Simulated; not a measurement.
# Na2Co8P6, PBE: a self-consistent calculation at fixed positions

Program: an electronic-structure code (development build), plane waves with its own PAW datasets. The cell is a slab in vacuum. It was generated, and needn't be a real material.

## Input

Lengths are in Å, energies in eV and positions fractional. Keys for the starting density, mixing and convergence are left out.

```yaml
crystal:
  lattice:
    - [3.863664, 0.0, 0.0]
    - [1.900677, 3.353346, 0.0]
    - [0.0, 0.0, 30.224424]
  atoms:
    - { symbol: Na, position: [0.436943, 0.214734, 0.237436] }
    - { symbol: Na, position: [0.309453, 0.853387, 0.573245] }
    - { symbol: Co, position: [0.077098, 0.886965, 0.157645] }
    - { symbol: Co, position: [0.969229, 0.52438, 0.503702] }
    - { symbol: Co, position: [0.794226, 0.540105, 0.312611] }
    - { symbol: Co, position: [0.703909, 0.155296, 0.653481] }
    - { symbol: Co, position: [0.285253, 0.259518, 0.029379] }
    - { symbol: Co, position: [0.192855, 0.852549, 0.370777] }
    - { symbol: Co, position: [0.69373, 0.584077, 0.0962] }
    - { symbol: Co, position: [0.56727, 0.191871, 0.440422] }
    - { symbol: P, position: [0.138376, 0.881875, 0.300097] }
    - { symbol: P, position: [0.059986, 0.502072, 0.635691] }
    - { symbol: P, position: [0.730948, 0.561687, 0.173719] }
    - { symbol: P, position: [0.618258, 0.185324, 0.514268] }
    - { symbol: P, position: [0.976379, 0.917749, 0.063277] }
    - { symbol: P, position: [0.890212, 0.502667, 0.406861] }
kpoints:
  mp_grid: { grid: [5, 5, 1], shift: [0.0, 0.0, 0.0] }
magnetization:
  spin_polarized: false
scf:
  occupations: { method: fermi_dirac }
  lower_state_search: "off"
hamiltonian:
  pseudopotentials: { kind: paw }
  xc: pbe
basis:
  ecutwfc: 420
```

## Result

- Free energy: -48515.3134 eV per cell, -3032.2071 eV per atom (its zero depends on the PAW datasets)
- Energy extrapolated to zero smearing: -48515.0550 eV per cell
- Valence electrons: 184
- k-points at the start of the run: 13
- Spin: not polarised

Electrons near each atom are the smooth valence density's integral over a sphere (radii in Å: Na 1.40, Co 1.39, P 1.39). The spheres may overlap, only waves up to 11 Å⁻¹ are summed, and the values aren't ionic charges.

| Atom | Electrons |
|---|---|
| Na 1 | 8.34 |
| Na 2 | 8.40 |
| Co 3 | 16.64 |
| Co 4 | 16.74 |
| Co 5 | 16.73 |
| Co 6 | 16.52 |
| Co 7 | 16.23 |
| Co 8 | 16.65 |
| Co 9 | 16.54 |
| Co 10 | 16.59 |
| P 11 | 4.91 |
| P 12 | 4.52 |
| P 13 | 4.67 |
| P 14 | 4.84 |
| P 15 | 4.56 |
| P 16 | 4.51 |

Long-wave Fourier components of the smooth valence density, as its integral over the cell times exp(-iG·r), in electrons:

| h k l | d, Å | Re | Im |
|---|---|---|---|
| 0 0 1 | 30.224 | -35.0 | -61.2 |
| 0 0 2 | 15.112 | 24.6 | -27.7 |
| 0 0 3 | 10.075 | 11.4 | -26.3 |
| 0 0 4 | 7.556 | -19.7 | -9.58 |
| 0 0 5 | 6.045 | -12.3 | -14.1 |
| 0 0 6 | 5.037 | 28.3 | 4.90 |
| 0 0 7 | 4.318 | -12.3 | -10.4 |
| 0 0 8 | 3.778 | 0.54 | -26.0 |
| 1 0 0 | 3.361 | 6.15 | 8.01 |
| 0 0 9 | 3.358 | 4.35 | 4.26 |
| 0 1 0 | 3.353 | -4.29 | -5.07 |
| 1 0 1 | 3.341 | -6.59 | -19.6 |
| 1 0 -1 | 3.341 | 1.99 | -3.71 |
| 1 1 0 | 3.334 | -0.30 | 1.58 |

This state isn't known to be the ground state.
